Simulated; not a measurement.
# AuDy2Si4In6, r2SCAN: a self-consistent calculation at fixed positions

Program: an electronic-structure code (development build), plane waves with its own PAW datasets. The cell is a known structure type with other elements put in, at an estimated volume. It was generated, and needn't be a real material.

## Input

Lengths are in Å, energies in eV and positions fractional. Keys for the starting density, mixing and convergence are left out.

```yaml
crystal:
  lattice:
    - [4.622724, 0.0, 0.0]
    - [-2.311362, 1.334468, 18.493399]
    - [2.311362, -4.003404, 0.0]
  atoms:
    - { symbol: Au, position: [0.0, 0.0, 0.0] }
    - { symbol: Dy, position: [0.43427, 0.30291, 0.43427], spin: 5.0 }
    - { symbol: Dy, position: [0.56573, 0.69709, 0.56573], spin: -5.0 }
    - { symbol: Si, position: [0.135, 0.405, 0.135] }
    - { symbol: Si, position: [0.865, 0.595, 0.865] }
    - { symbol: Si, position: [0.73423, 0.20259, 0.73423] }
    - { symbol: Si, position: [0.26577, 0.79741, 0.26577] }
    - { symbol: In, position: [0.68283, 0.04839, 0.68283] }
    - { symbol: In, position: [0.31717, 0.95161, 0.31717] }
    - { symbol: In, position: [0.0517, 0.1551, 0.0517] }
    - { symbol: In, position: [0.9483, 0.8449, 0.9483] }
    - { symbol: In, position: [0.81459, 0.44367, 0.81459] }
    - { symbol: In, position: [0.18541, 0.55633, 0.18541] }
kpoints:
  mp_grid: { grid: [5, 1, 5], shift: [0.0, 0.5, 0.0] }
magnetization:
  spin_polarized: true
scf:
  occupations: { method: fermi_dirac }
hamiltonian:
  pseudopotentials: { kind: paw }
  xc: r2scan
basis:
  ecutwfc: 500
```

## Result

- Free energy: -70629.8884 eV per cell, -5433.0683 eV per atom (its zero depends on the PAW datasets)
- Energy extrapolated to zero smearing: -70629.7174 eV per cell
- Valence electrons: 153
- k-points at the start of the run: 9
- Spin: collinear
- Total spin moment of the cell: about 0.0 μB

Electrons near each atom are the smooth valence density's integral over a sphere (radii in Å: Au 1.40, Dy 1.40, Si 1.40, In 1.40). The spheres may overlap, only waves up to 11 Å⁻¹ are summed, and the values aren't ionic charges. The spin moments are the program's own, from other spheres that don't overlap.

| Atom | Electrons | Spin moment, μB |
|---|---|---|
| Au 1 | 18.00 | 0.00 |
| Dy 2 | 17.66 | 4.52 |
| Dy 3 | 17.66 | -4.52 |
| Si 4 | 3.19 | 0.00 |
| Si 5 | 3.19 | 0.00 |
| Si 6 | 3.15 | 0.00 |
| Si 7 | 3.15 | 0.00 |
| In 8 | 11.45 | 0.00 |
| In 9 | 11.45 | 0.00 |
| In 10 | 11.42 | 0.00 |
| In 11 | 11.42 | 0.00 |
| In 12 | 11.45 | 0.00 |
| In 13 | 11.45 | 0.00 |

Long-wave Fourier components of the smooth valence density, as its integral over the cell times exp(-iG·r), in electrons:

| h k l | d, Å | Re | Im |
|---|---|---|---|
| 0 1 0 | 18.493 | 16.5 | 0.00 |
| 0 2 0 | 9.247 | 14.6 | 0.00 |
| 0 3 0 | 6.165 | 23.7 | 0.00 |
| 0 4 0 | 4.623 | 16.7 | 0.00 |
| 1 0 0 | 3.993 | 6.77 | 0.00 |
| 0 0 1 | 3.993 | 6.77 | 0.00 |
| 1 -1 1 | 3.993 | 6.75 | 0.00 |
| 1 -1 0 | 3.962 | 19.7 | 0.00 |
| 0 1 -1 | 3.962 | 19.7 | 0.00 |
| 1 0 1 | 3.962 | 19.7 | 0.00 |
| 0 1 1 | 3.846 | 13.3 | 0.00 |
| 1 1 0 | 3.846 | 13.3 | 0.00 |
| 1 -2 1 | 3.846 | 13.3 | 0.00 |
| 1 -2 0 | 3.766 | 23.9 | 0.00 |

This state isn't known to be the ground state. An open f shell has many self-consistent states, and a run often ends in a higher one.
